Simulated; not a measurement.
# I2CH2, a composed functional: a self-consistent calculation at fixed positions

Program: an electronic-structure code (development build), plane waves with its own PAW datasets. The cell matches entry 2100678 of the Crystallography Open Database, at 1.000 times its volume per atom.

## Input

Lengths are in Å, energies in eV and positions fractional. Keys for the starting density, mixing and convergence are left out.

```yaml
crystal:
  lattice:
    - [-3.706023, 0.0, 2.397438]
    - [3.706023, 0.0, 2.397438]
    - [0.0, 6.569427, 2.397438]
  atoms:
    - { symbol: I, position: [0.10695, 0.10695, 0.27046] }
    - { symbol: I, position: [0.37741, 0.37741, 0.72954] }
    - { symbol: C, position: [0.99674, 0.99674, 0.0] }
    - { symbol: H, position: [0.76458, 0.98842, 0.0] }
    - { symbol: H, position: [0.98842, 0.76458, 0.0] }
kpoints:
  mp_grid: { grid: [3, 3, 2], shift: [0, 0, 0] }
magnetization:
  spin_polarized: false
scf:
  occupations: { method: cold, width: 0.0578 }
hamiltonian:
  pseudopotentials: { kind: paw }
  xc:
    exchange: pbe
    correlation: pbe
    exx: { coeff: 0.378, omega: 0.286 }
basis:
  ecutwfc: 420
```

## Result

The hybrid ran on the mesh above. Its free energy and density were then corrected to a 5×5×3 mesh, by adding the change that a PBE run showed between the two meshes.

- Free energy: -15322.0133 eV per cell, -3064.4027 eV per atom (its zero depends on the PAW datasets)
- Valence electrons: 40
- k-points at the start of the run: 8
- Spin: not polarised

Electrons near each atom are the smooth valence density's integral over a sphere (radii in Å: I 1.40, C 1.06, H 0.66). The spheres may overlap, only waves up to 11 Å⁻¹ are summed, and the values aren't ionic charges.

| Atom | Electrons |
|---|---|
| I 1 | 15.13 |
| I 2 | 15.13 |
| C 3 | 4.35 |
| H 4 | 0.98 |
| H 5 | 0.98 |

Long-wave Fourier components of the smooth valence density, as its integral over the cell times exp(-iG·r), in electrons:

| h k l | d, Å | Re | Im |
|---|---|---|---|
| 0 0 1 | 6.569 | 1.43 | 0.00 |
| 0 1 0 | 3.849 | 4.40 | -15.1 |
| 0 1 1 | 3.849 | 4.40 | -15.1 |
| 1 0 0 | 3.849 | 4.40 | -15.1 |
| 1 0 1 | 3.849 | 4.40 | -15.1 |
| 1 -1 0 | 3.706 | 26.5 | 0.00 |
| 0 0 2 | 3.285 | -17.4 | 0.00 |
| 1 -1 1 | 3.228 | 0.12 | 0.00 |
| 1 -1 -1 | 3.228 | 0.12 | 0.00 |
| 0 1 2 | 2.964 | 2.11 | 17.3 |
| 0 1 -1 | 2.964 | 2.11 | 17.3 |
| 1 0 2 | 2.964 | 2.11 | 17.3 |
| 1 0 -1 | 2.964 | 2.11 | 17.3 |
| 1 -1 2 | 2.458 | -14.0 | 0.00 |

This state isn't known to be the ground state.
